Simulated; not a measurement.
# SrFe2As2, a composed functional: a self-consistent calculation at fixed positions

Program: an electronic-structure code (development build), plane waves with its own PAW datasets. The cell is strained, with displaced atoms. It was generated, and needn't be a real material.

## Input

Lengths are in Å, energies in eV and positions fractional. Keys for the starting density, mixing and convergence are left out.

```yaml
crystal:
  lattice:
    - [0.104058, 3.988126, -0.039608]
    - [3.956226, 0.104058, -0.09721]
    - [2.183283, 2.108489, -6.098703]
  atoms:
    - { symbol: Sr, position: [0.977189, 0.979705, 0.984824] }
    - { symbol: Fe, position: [0.229251, 0.807748, 0.47226] }
    - { symbol: Fe, position: [0.757007, 0.19539, 0.510973] }
    - { symbol: As, position: [0.364599, 0.323106, 0.279217] }
    - { symbol: As, position: [0.613769, 0.644611, 0.714637] }
kpoints:
  mp_grid: { grid: [5, 5, 3], shift: [0.0, 0.5, 0.5] }
magnetization:
  spin_polarized: false
scf:
  occupations: { method: fermi_dirac }
  lower_state_search: "off"
hamiltonian:
  pseudopotentials: { kind: paw }
  xc: { exchange: { rpw86: 0.45, b88: 0.55 }, correlation: lyp }
basis:
  ecutwfc: 420
```

## Result

- Free energy: -22314.0916 eV per cell, -4462.8183 eV per atom (its zero depends on the PAW datasets)
- Energy extrapolated to zero smearing: -22314.0154 eV per cell
- Valence electrons: 72
- k-points at the start of the run: 38
- Spin: not polarised

Electrons near each atom are the smooth valence density's integral over a sphere (radii in Å: Sr 1.40, Fe 1.40, As 1.40). The spheres may overlap, only waves up to 11 Å⁻¹ are summed, and the values aren't ionic charges.

| Atom | Electrons |
|---|---|
| Sr 1 | 8.07 |
| Fe 2 | 16.26 |
| Fe 3 | 16.09 |
| As 4 | 14.71 |
| As 5 | 14.49 |

Long-wave Fourier components of the smooth valence density, as its integral over the cell times exp(-iG·r), in electrons:

| h k l | d, Å | Re | Im |
|---|---|---|---|
| 0 0 1 | 6.024 | -26.6 | -0.88 |
| 0 1 1 | 3.808 | -16.8 | -0.96 |
| 1 0 1 | 3.803 | -12.3 | -0.21 |
| 1 0 0 | 3.762 | -8.29 | -0.17 |
| 0 1 0 | 3.699 | 2.52 | -0.57 |
| 0 0 2 | 3.012 | 8.01 | 2.51 |
| 0 1 2 | 2.887 | 22.7 | 3.87 |
| 1 1 1 | 2.880 | 1.30 | 3.39 |
| 1 0 2 | 2.854 | 29.3 | 4.43 |
| 1 0 -1 | 2.803 | 21.0 | 0.99 |
| 0 1 -1 | 2.749 | 11.7 | 2.23 |
| 1 -1 0 | 2.735 | 2.99 | -1.61 |
| 1 1 2 | 2.649 | 21.4 | 4.00 |
| 1 1 0 | 2.550 | 19.7 | 0.98 |

This state isn't known to be the ground state.
